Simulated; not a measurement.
# Tl2Se4In2, a composed functional: a self-consistent calculation at fixed positions

Program: an electronic-structure code (development build), plane waves with its own PAW datasets. The cell is a known structure type with other elements put in, at an estimated volume. It was generated, and needn't be a real material.

## Input

Lengths are in Å, energies in eV and positions fractional. Keys for the starting density, mixing and convergence are left out.

```yaml
crystal:
  lattice:
    - [-4.056031, 4.056031, 3.437675]
    - [4.056031, -4.056031, 3.437675]
    - [4.056031, 4.056031, -3.437675]
  atoms:
    - { symbol: Tl, position: [0.25, 0.25, 0.0] }
    - { symbol: Tl, position: [0.75, 0.75, 0.0] }
    - { symbol: Se, position: [0.68, 0.18, 0.86] }
    - { symbol: Se, position: [0.18, 0.32, 0.5] }
    - { symbol: Se, position: [0.32, 0.82, 0.14] }
    - { symbol: Se, position: [0.82, 0.68, 0.5] }
    - { symbol: In, position: [0.75, 0.25, 0.5] }
    - { symbol: In, position: [0.25, 0.75, 0.5] }
kpoints:
  mp_grid: { grid: [2, 2, 2], shift: [0, 0, 0] }
magnetization:
  spin_polarized: false
scf:
  occupations: { method: fermi_dirac }
hamiltonian:
  pseudopotentials: { kind: paw }
  xc:
    exchange: pbe
    correlation: pbe
    exx: [{ coeff: 0.327, omega: 0.492 }, { coeff: 0.059 }]
basis:
  ecutwfc: 420
```

## Result

The hybrid ran on the mesh above. Its free energy and density were then corrected to a 4×4×3 mesh, by adding the change that a PBE run showed between the two meshes.

- Free energy: -55989.4344 eV per cell, -6998.6793 eV per atom (its zero depends on the PAW datasets)
- Valence electrons: 116
- k-points at the start of the run: 4
- Spin: not polarised

Electrons near each atom are the smooth valence density's integral over a sphere (radii in Å: Tl 1.40, Se 1.40, In 1.40). The spheres may overlap, only waves up to 11 Å⁻¹ are summed, and the values aren't ionic charges.

| Atom | Electrons |
|---|---|
| Tl 1 | 11.15 |
| Tl 2 | 11.15 |
| Se 3 | 14.95 |
| Se 4 | 14.95 |
| Se 5 | 14.95 |
| Se 6 | 14.95 |
| In 7 | 11.36 |
| In 8 | 11.36 |

Long-wave Fourier components of the smooth valence density, as its integral over the cell times exp(-iG·r), in electrons:

| h k l | d, Å | Re | Im |
|---|---|---|---|
| 0 0 1 | 5.736 | -10.7 | 0.00 |
| 1 -1 0 | 5.736 | -10.7 | 0.00 |
| 1 -1 1 | 4.056 | 3.84 | 0.00 |
| 1 -1 -1 | 4.056 | 3.84 | 0.00 |
| 1 1 -1 | 3.438 | 15.1 | 0.00 |
| 0 1 1 | 3.209 | 31.8 | 0.00 |
| 0 1 -2 | 3.209 | -31.8 | 0.00 |
| 1 0 1 | 3.209 | -31.8 | 0.00 |
| 1 0 -2 | 3.209 | 31.8 | 0.00 |
| 1 -2 0 | 3.209 | -31.8 | 0.00 |
| 1 -2 1 | 3.209 | 31.8 | 0.00 |
| 2 -1 0 | 3.209 | 31.8 | 0.00 |
| 2 -1 -1 | 3.209 | -31.8 | 0.00 |
| 0 2 -1 | 2.949 | -6.63 | 0.00 |

This state isn't known to be the ground state.
